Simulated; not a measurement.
# Dy2Sb4Ag2, PBE: a self-consistent calculation at fixed positions

Program: an electronic-structure code (development build), plane waves with its own PAW datasets. The cell is strained, with displaced atoms. It was generated, and needn't be a real material.

## Input

Lengths are in Å, energies in eV and positions fractional. Keys for the starting density, mixing and convergence are left out.

```yaml
crystal:
  lattice:
    - [4.174254, -0.049247, -0.016627]
    - [-0.049247, 4.102809, -0.044565]
    - [-0.040751, -0.109223, 10.465511]
  atoms:
    - { symbol: Dy, position: [0.257447, 0.243933, 0.271582], spin: 5.0 }
    - { symbol: Dy, position: [0.733421, 0.741122, 0.728762], spin: -5.0 }
    - { symbol: Sb, position: [0.247087, 0.254818, 0.807112] }
    - { symbol: Sb, position: [0.731262, 0.738741, 0.186031] }
    - { symbol: Ag, position: [0.728148, 0.286288, 0.995942] }
    - { symbol: Ag, position: [0.266457, 0.766791, 0.010044] }
    - { symbol: Sb, position: [0.72531, 0.275028, 0.491655] }
    - { symbol: Sb, position: [0.260797, 0.7306, 0.501936] }
kpoints:
  mp_grid: { grid: [4, 5, 2], shift: [0.0, 0.5, 0.5] }
magnetization:
  spin_polarized: true
scf:
  occupations: { method: fermi_dirac }
hamiltonian:
  pseudopotentials: { kind: paw }
  xc: pbe
basis:
  ecutwfc: 420
```

## Result

- Free energy: -62333.7146 eV per cell, -7791.7143 eV per atom (its zero depends on the PAW datasets)
- Energy extrapolated to zero smearing: -62333.5539 eV per cell
- Valence electrons: 138
- k-points at the start of the run: 20
- Spin: collinear
- Total spin moment of the cell: about 0.0 μB

Electrons near each atom are the smooth valence density's integral over a sphere (radii in Å: Dy 1.40, Sb 1.40, Ag 1.40). The spheres may overlap, only waves up to 11 Å⁻¹ are summed, and the values aren't ionic charges. The spin moments are the program's own, from other spheres that don't overlap.

| Atom | Electrons | Spin moment, μB |
|---|---|---|
| Dy 1 | 17.92 | 4.68 |
| Dy 2 | 17.91 | -4.68 |
| Sb 3 | 13.28 | 0.01 |
| Sb 4 | 13.33 | 0.00 |
| Ag 5 | 18.16 | 0.00 |
| Ag 6 | 18.16 | 0.00 |
| Sb 7 | 13.29 | 0.00 |
| Sb 8 | 13.29 | 0.00 |

Long-wave Fourier components of the smooth valence density, as its integral over the cell times exp(-iG·r), in electrons:

| h k l | d, Å | Re | Im |
|---|---|---|---|
| 0 0 1 | 10.463 | 13.6 | -1.03 |
| 0 0 2 | 5.232 | 7.08 | -0.94 |
| 1 0 0 | 4.173 | -9.55 | -0.32 |
| 0 1 0 | 4.101 | -6.28 | 0.32 |
| 1 0 -1 | 3.887 | 8.59 | -0.11 |
| 1 0 1 | 3.865 | -11.1 | 1.16 |
| 0 1 -1 | 3.846 | 9.48 | 1.76 |
| 0 1 1 | 3.791 | -7.83 | -0.43 |
| 0 0 3 | 3.488 | 0.69 | -3.97 |
| 1 0 -2 | 3.276 | -19.3 | -0.52 |
| 0 1 -2 | 3.262 | -27.1 | 0.68 |
| 1 0 2 | 3.249 | 13.8 | 1.60 |
| 0 1 2 | 3.195 | 20.1 | 1.00 |
| 1 -1 0 | 2.961 | 1.11 | -5.17 |

This state isn't known to be the ground state. An open f shell has many self-consistent states, and a run often ends in a higher one.
